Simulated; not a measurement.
# Yb4Ge4Mn4, PBE: a self-consistent calculation at fixed positions

Program: an electronic-structure code (development build), plane waves with its own PAW datasets. The cell matches entry 1531477 of the Crystallography Open Database, at 1.012 times its volume per atom.

## Input

Lengths are in Å, energies in eV and positions fractional. Keys for the starting density, mixing and convergence are left out.

```yaml
crystal:
  lattice:
    - [7.293797, 0.0, 0.0]
    - [0.0, 4.312435, 0.0]
    - [0.0, 0.0, 8.044659]
  atoms:
    - { symbol: Yb, position: [0.0157, 0.25, 0.6799] }
    - { symbol: Yb, position: [0.4843, 0.75, 0.1799] }
    - { symbol: Yb, position: [0.5157, 0.25, 0.8201] }
    - { symbol: Yb, position: [0.9843, 0.75, 0.3201] }
    - { symbol: Ge, position: [0.2775, 0.25, 0.3844] }
    - { symbol: Ge, position: [0.2225, 0.75, 0.8844] }
    - { symbol: Ge, position: [0.7775, 0.25, 0.1156] }
    - { symbol: Ge, position: [0.7225, 0.75, 0.6156] }
    - { symbol: Mn, position: [0.1383, 0.25, 0.0626] }
    - { symbol: Mn, position: [0.3617, 0.75, 0.5626] }
    - { symbol: Mn, position: [0.6383, 0.25, 0.4374] }
    - { symbol: Mn, position: [0.8617, 0.75, 0.9374] }
kpoints:
  mp_grid: { grid: [3, 4, 3], shift: [0.0, 0.0, 0.5] }
magnetization:
  spin_polarized: false
scf:
  occupations: { method: fermi_dirac }
  lower_state_search: "off"
hamiltonian:
  pseudopotentials: { kind: paw }
  xc: pbe
basis:
  ecutwfc: 420
```

## Result

- Free energy: -87955.8586 eV per cell, -7329.6549 eV per atom (its zero depends on the PAW datasets)
- Energy extrapolated to zero smearing: -87955.2872 eV per cell
- Valence electrons: 212
- k-points at the start of the run: 12
- Spin: not polarised

Electrons near each atom are the smooth valence density's integral over a sphere (radii in Å: Yb 1.40, Ge 1.40, Mn 1.40). The spheres may overlap, only waves up to 11 Å⁻¹ are summed, and the values aren't ionic charges.

| Atom | Electrons |
|---|---|
| Yb 1 | 22.03 |
| Yb 2 | 22.03 |
| Yb 3 | 22.03 |
| Yb 4 | 22.03 |
| Ge 5 | 12.99 |
| Ge 6 | 12.99 |
| Ge 7 | 12.99 |
| Ge 8 | 12.99 |
| Mn 9 | 14.22 |
| Mn 10 | 14.22 |
| Mn 11 | 14.22 |
| Mn 12 | 14.22 |

Long-wave Fourier components of the smooth valence density, as its integral over the cell times exp(-iG·r), in electrons:

| h k l | d, Å | Re | Im |
|---|---|---|---|
| 1 0 1 | 5.404 | 2.54 | 0.00 |
| 1 0 -1 | 5.404 | 2.54 | 0.00 |
| 0 0 2 | 4.022 | -8.81 | 0.00 |
| 0 1 1 | 3.801 | 19.8 | 0.00 |
| 0 1 -1 | 3.801 | -19.8 | 0.00 |
| 2 0 0 | 3.647 | 23.2 | 0.00 |
| 1 0 2 | 3.522 | 11.3 | 0.00 |
| 1 0 -2 | 3.522 | -11.3 | 0.00 |
| 1 1 1 | 3.371 | 1.92 | 0.00 |
| 1 1 -1 | 3.371 | 1.92 | 0.00 |
| 1 -1 1 | 3.371 | -1.92 | 0.00 |
| 1 -1 -1 | 3.371 | -1.92 | 0.00 |
| 2 0 1 | 3.321 | 4.92 | 0.00 |
| 2 0 -1 | 3.321 | -4.92 | 0.00 |

This state isn't known to be the ground state.
